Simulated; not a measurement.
# S4N4C4Ca2, a composed functional: a self-consistent calculation at fixed positions

Program: an electronic-structure code (development build), plane waves with its own PAW datasets. The cell is strained, with displaced atoms. It was generated, and needn't be a real material.

## Input

Lengths are in Å, energies in eV and positions fractional. Keys for the starting density, mixing and convergence are left out.

```yaml
crystal:
  lattice:
    - [4.854308, 3.238887, 0.04261]
    - [4.804962, -3.165016, -0.039016]
    - [0.110204, -0.099146, -7.766446]
  atoms:
    - { symbol: S, position: [0.733091, 0.864391, 0.321192] }
    - { symbol: S, position: [0.145218, 0.260935, 0.175127] }
    - { symbol: S, position: [0.262507, 0.140165, 0.679061] }
    - { symbol: S, position: [0.85899, 0.738954, 0.823707] }
    - { symbol: "N", position: [0.772795, 0.340578, 0.553257] }
    - { symbol: "N", position: [0.653309, 0.228007, 0.953728] }
    - { symbol: "N", position: [0.229738, 0.66124, 0.45098] }
    - { symbol: "N", position: [0.34548, 0.773025, 0.049405] }
    - { symbol: C, position: [0.976082, 0.253686, 0.602353] }
    - { symbol: C, position: [0.740145, 0.02403, 0.895359] }
    - { symbol: C, position: [0.021554, 0.743251, 0.396487] }
    - { symbol: C, position: [0.259633, 0.974476, 0.100741] }
    - { symbol: Ca, position: [0.585553, 0.41505, 0.253656] }
    - { symbol: Ca, position: [0.403723, 0.600254, 0.745111] }
kpoints:
  mp_grid: { grid: [4, 4, 3], shift: [0.0, 0.0, 0.5] }
magnetization:
  spin_polarized: false
scf:
  occupations: { method: cold, width: 0.013 }
  lower_state_search: "off"
hamiltonian:
  pseudopotentials: { kind: paw }
  xc:
    exchange: { pbe: { weight: 1.0, kappa: 1.143, mu: 0.1957 } }
    correlation: { pbe: { weight: 1.0, beta: 0.0392 } }
basis:
  ecutwfc: 420
```

## Result

- Free energy: -9797.1960 eV per cell, -699.7997 eV per atom (its zero depends on the PAW datasets)
- Energy extrapolated to zero smearing: -9797.1960 eV per cell
- Valence electrons: 80
- k-points at the start of the run: 26
- Spin: not polarised

Electrons near each atom are the smooth valence density's integral over a sphere (radii in Å: S 1.32, N 1.02, C 1.06, Ca 1.40). The spheres may overlap, only waves up to 11 Å⁻¹ are summed, and the values aren't ionic charges.

| Atom | Electrons |
|---|---|
| S 1 | 5.65 |
| S 2 | 5.67 |
| S 3 | 5.68 |
| S 4 | 5.70 |
| N 5 | 5.41 |
| N 6 | 5.32 |
| N 7 | 5.32 |
| N 8 | 5.41 |
| C 9 | 4.91 |
| C 10 | 4.82 |
| C 11 | 4.75 |
| C 12 | 4.92 |
| Ca 13 | 8.36 |
| Ca 14 | 8.36 |

Long-wave Fourier components of the smooth valence density, as the integral over the cell of the density times exp(-iG·r), in electrons:

| h k l | d, Å | Re | Im |
|---|---|---|---|
| 0 0 1 | 7.765 | -0.19 | 0.11 |
| 1 0 0 | 5.375 | -6.14 | -0.52 |
| 0 1 0 | 5.298 | -5.03 | 0.57 |
| 1 1 0 | 4.829 | 15.0 | -0.20 |
| 1 0 -1 | 4.448 | -8.30 | -0.54 |
| 0 1 1 | 4.436 | 7.19 | 0.23 |
| 1 0 1 | 4.391 | -6.94 | 0.46 |
| 0 1 -1 | 4.318 | 8.61 | -0.39 |
| 1 1 1 | 4.127 | -0.51 | 0.15 |
| 1 1 -1 | 4.075 | -1.02 | 0.01 |
| 0 0 2 | 3.882 | -6.01 | -0.41 |
| 1 -1 0 | 3.201 | -1.41 | 0.43 |
| 0 1 2 | 3.176 | -4.48 | -0.27 |
| 1 0 -2 | 3.168 | 17.7 | 0.14 |

This state isn't known to be the ground state.
